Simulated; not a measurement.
# PGe, BLYP: a self-consistent calculation at fixed positions

Program: an electronic-structure code (development build), plane waves with its own PAW datasets. The cell is a known structure type with other elements put in, at an estimated volume. It was generated, and needn't be a real material.

## Input

Lengths are in Å, energies in eV and positions fractional. Keys for the starting density, mixing and convergence are left out.

```yaml
crystal:
  lattice:
    - [0.0, 2.603347, 2.603347]
    - [2.603347, 0.0, 2.603347]
    - [2.603347, 2.603347, 0.0]
  atoms:
    - { symbol: P, position: [0.25, 0.25, 0.25] }
    - { symbol: Ge, position: [0.0, 0.0, 0.0] }
kpoints:
  mp_grid: { grid: [6, 6, 6], shift: [0.0, 0.0, 0.0] }
magnetization:
  spin_polarized: false
scf:
  occupations: { method: gaussian, width: 0.0799 }
  lower_state_search: "off"
hamiltonian:
  pseudopotentials: { kind: paw }
  xc: blyp
basis:
  ecutwfc: 420
```

## Result

- Free energy: -5063.5464 eV per cell, -2531.7732 eV per atom (its zero depends on the PAW datasets)
- Energy extrapolated to zero smearing: -5063.5420 eV per cell
- Valence electrons: 19
- k-points at the start of the run: 16
- Spin: not polarised

Electrons near each atom are the smooth valence density's integral over a sphere (radii in Å: P 1.39, Ge 1.40). The spheres may overlap, only waves up to 11 Å⁻¹ are summed, and the values aren't ionic charges.

| Atom | Electrons |
|---|---|
| P 1 | 5.07 |
| Ge 2 | 13.60 |

Long-wave Fourier components of the smooth valence density, as its integral over the cell times exp(-iG·r), in electrons:

| h k l | d, Å | Re | Im |
|---|---|---|---|
| 0 0 1 | 3.006 | 9.69 | -1.84 |
| 0 1 0 | 3.006 | 9.69 | -1.84 |
| 1 0 0 | 3.006 | 9.69 | -1.84 |
| 1 1 1 | 3.006 | 9.69 | 1.84 |
| 0 1 1 | 2.603 | 7.63 | 0.00 |
| 1 0 1 | 2.603 | 7.63 | 0.00 |
| 1 1 0 | 2.603 | 7.63 | 0.00 |
| 0 1 -1 | 1.841 | 6.96 | 0.00 |
| 1 0 -1 | 1.841 | 6.96 | 0.00 |
| 1 1 2 | 1.841 | 6.96 | 0.00 |
| 1 2 1 | 1.841 | 6.96 | 0.00 |
| 1 -1 0 | 1.841 | 6.96 | 0.00 |
| 2 1 1 | 1.841 | 6.96 | 0.00 |
| 0 1 2 | 1.570 | 5.82 | -0.19 |

This state isn't known to be the ground state.
